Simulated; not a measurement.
# V2O6Li2, a composed functional: a self-consistent calculation at fixed positions

Program: an electronic-structure code (development build), plane waves with its own PAW datasets. The cell is a known structure type with other elements put in, at an estimated volume. It was generated, and needn't be a real material.

## Input

Lengths are in Å, energies in eV and positions fractional. Keys for the starting density, mixing and convergence are left out.

```yaml
crystal:
  lattice:
    - [5.11446021, 0.0, 0.0]
    - [-2.5572301, 4.42926135, 0.0]
    - [-2.5572301, 1.47641708, 4.59067415]
  atoms:
    - { symbol: V, position: [0.0, 0.0, 0.0] }
    - { symbol: V, position: [0.5, 0.5, 0.5] }
    - { symbol: O, position: [0.1036, 0.306, 0.1581] }
    - { symbol: O, position: [0.694, 0.6395, 0.1581] }
    - { symbol: O, position: [0.3605, 0.8964, 0.1581] }
    - { symbol: O, position: [0.194, 0.3964, 0.6581] }
    - { symbol: O, position: [0.8605, 0.806, 0.6581] }
    - { symbol: O, position: [0.6036, 0.1395, 0.6581] }
    - { symbol: Li, position: [0.225, 0.775, 0.675] }
    - { symbol: Li, position: [0.725, 0.275, 0.175] }
kpoints:
  mp_grid: { grid: [4, 4, 4], shift: [0.0, 0.0, 0.0] }
magnetization:
  spin_polarized: false
scf:
  occupations: { method: cold, width: 0.0398 }
  lower_state_search: "off"
hamiltonian:
  pseudopotentials: { kind: paw }
  xc: { exchange: { slater: 0.12, pbe: 0.88 }, correlation: pbe }
basis:
  ecutwfc: 420
```

## Result

- Free energy: -9610.3201 eV per cell, -961.0320 eV per atom (its zero depends on the PAW datasets)
- Energy extrapolated to zero smearing: -9610.3201 eV per cell
- Valence electrons: 68
- k-points at the start of the run: 13
- Spin: not polarised

Electrons near each atom are the smooth valence density's integral over a sphere (radii in Å: V 1.40, O 0.95, Li 1.40). The spheres may overlap, only waves up to 11 Å⁻¹ are summed, and the values aren't ionic charges.

| Atom | Electrons |
|---|---|
| V 1 | 12.89 |
| V 2 | 12.89 |
| O 3 | 5.59 |
| O 4 | 5.59 |
| O 5 | 5.59 |
| O 6 | 5.59 |
| O 7 | 5.59 |
| O 8 | 5.59 |
| Li 9 | 3.57 |
| Li 10 | 3.57 |

Long-wave Fourier components of the smooth valence density, as the integral over the cell of the density times exp(-iG·r), in electrons:

| h k l | d, Å | Re | Im |
|---|---|---|---|
| 1 0 -1 | 3.725 | 17.1 | -2.61 |
| 0 1 1 | 3.725 | 17.1 | 2.61 |
| 1 -1 0 | 3.725 | 17.1 | 2.61 |
| 0 1 -1 | 2.718 | 14.1 | -1.30 |
| 1 0 1 | 2.718 | 14.1 | 1.30 |
| 1 -1 -2 | 2.718 | 14.1 | -1.30 |
| 1 1 0 | 2.557 | 6.74 | 0.00 |
| 2 -1 -1 | 2.557 | 6.74 | 0.00 |
| 1 -2 -1 | 2.557 | 6.74 | 0.00 |
| 0 0 2 | 2.295 | 2.58 | -22.3 |
| 1 1 -1 | 2.234 | 13.8 | -9.07 |
| 2 -1 -2 | 2.234 | -13.8 | 9.07 |
| 1 1 1 | 2.234 | -13.8 | -9.07 |
| 1 -2 0 | 2.234 | -13.8 | -9.07 |

This state isn't known to be the ground state.
